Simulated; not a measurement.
# Ca2Ge2Au2, a composed functional: a self-consistent calculation at fixed positions

Program: an electronic-structure code (development build), plane waves with its own PAW datasets. The cell is a known structure type with other elements put in, at an estimated volume. It was generated, and needn't be a real material.

## Input

Lengths are in Å, energies in eV and positions fractional. Keys for the starting density, mixing and convergence are left out.

```yaml
crystal:
  lattice:
    - [-2.25342, 3.688434, 3.837744]
    - [4.50684, 0.0, 0.0]
    - [2.25342, 3.688434, -3.837744]
  atoms:
    - { symbol: Ca, position: [0.5913, 0.5913, 0.4087] }
    - { symbol: Ca, position: [0.2201, 0.7201, 0.7799] }
    - { symbol: Ge, position: [0.64643, 0.32323, 0.99997] }
    - { symbol: Ge, position: [3.0e-05, 0.32323, 0.35357] }
    - { symbol: Au, position: [0.2028, 0.0, 0.2028] }
    - { symbol: Au, position: [0.7972, 0.0, 0.7972] }
kpoints:
  mp_grid: { grid: [4, 5, 4], shift: [0.5, 0.0, 0.5] }
magnetization:
  spin_polarized: false
scf:
  occupations: { method: fermi_dirac }
  lower_state_search: "off"
hamiltonian:
  pseudopotentials: { kind: paw }
  xc: { exchange: { b88: 0.85, rpbe: 0.15 }, correlation: lyp }
basis:
  ecutwfc: 420
```

## Result

- Free energy: -38602.2891 eV per cell, -6433.7149 eV per atom (its zero depends on the PAW datasets)
- Energy extrapolated to zero smearing: -38602.2364 eV per cell
- Valence electrons: 86
- k-points at the start of the run: 26
- Spin: not polarised

Electrons near each atom are the smooth valence density's integral over a sphere (radii in Å: Ca 1.40, Ge 1.40, Au 1.40). The spheres may overlap, only waves up to 11 Å⁻¹ are summed, and the values aren't ionic charges.

| Atom | Electrons |
|---|---|
| Ca 1 | 8.52 |
| Ca 2 | 8.47 |
| Ge 3 | 13.05 |
| Ge 4 | 13.05 |
| Au 5 | 17.97 |
| Au 6 | 17.97 |

Long-wave Fourier components of the smooth valence density, as its integral over the cell times exp(-iG·r), in electrons:

| h k l | d, Å | Re | Im |
|---|---|---|---|
| 1 0 0 | 5.319 | 9.08 | 6.27 |
| 0 0 1 | 5.319 | 9.08 | -6.27 |
| 0 1 0 | 3.886 | 11.6 | -9.44 |
| 1 -1 -1 | 3.886 | 11.5 | -9.43 |
| 1 -1 0 | 3.846 | -1.59 | 0.00 |
| 0 1 1 | 3.846 | -1.59 | 0.00 |
| 1 0 -1 | 3.838 | 11.3 | 8.80 |
| 1 0 1 | 3.688 | -22.8 | 0.00 |
| 1 1 0 | 2.717 | 18.0 | -9.26 |
| 2 -1 -1 | 2.717 | 18.0 | -9.26 |
| 0 1 -1 | 2.717 | 18.0 | -9.26 |
| 1 -1 -2 | 2.717 | 18.0 | -9.26 |
| 1 1 1 | 2.675 | -17.7 | 17.5 |
| 1 -1 1 | 2.675 | -17.7 | -17.5 |

This state isn't known to be the ground state.
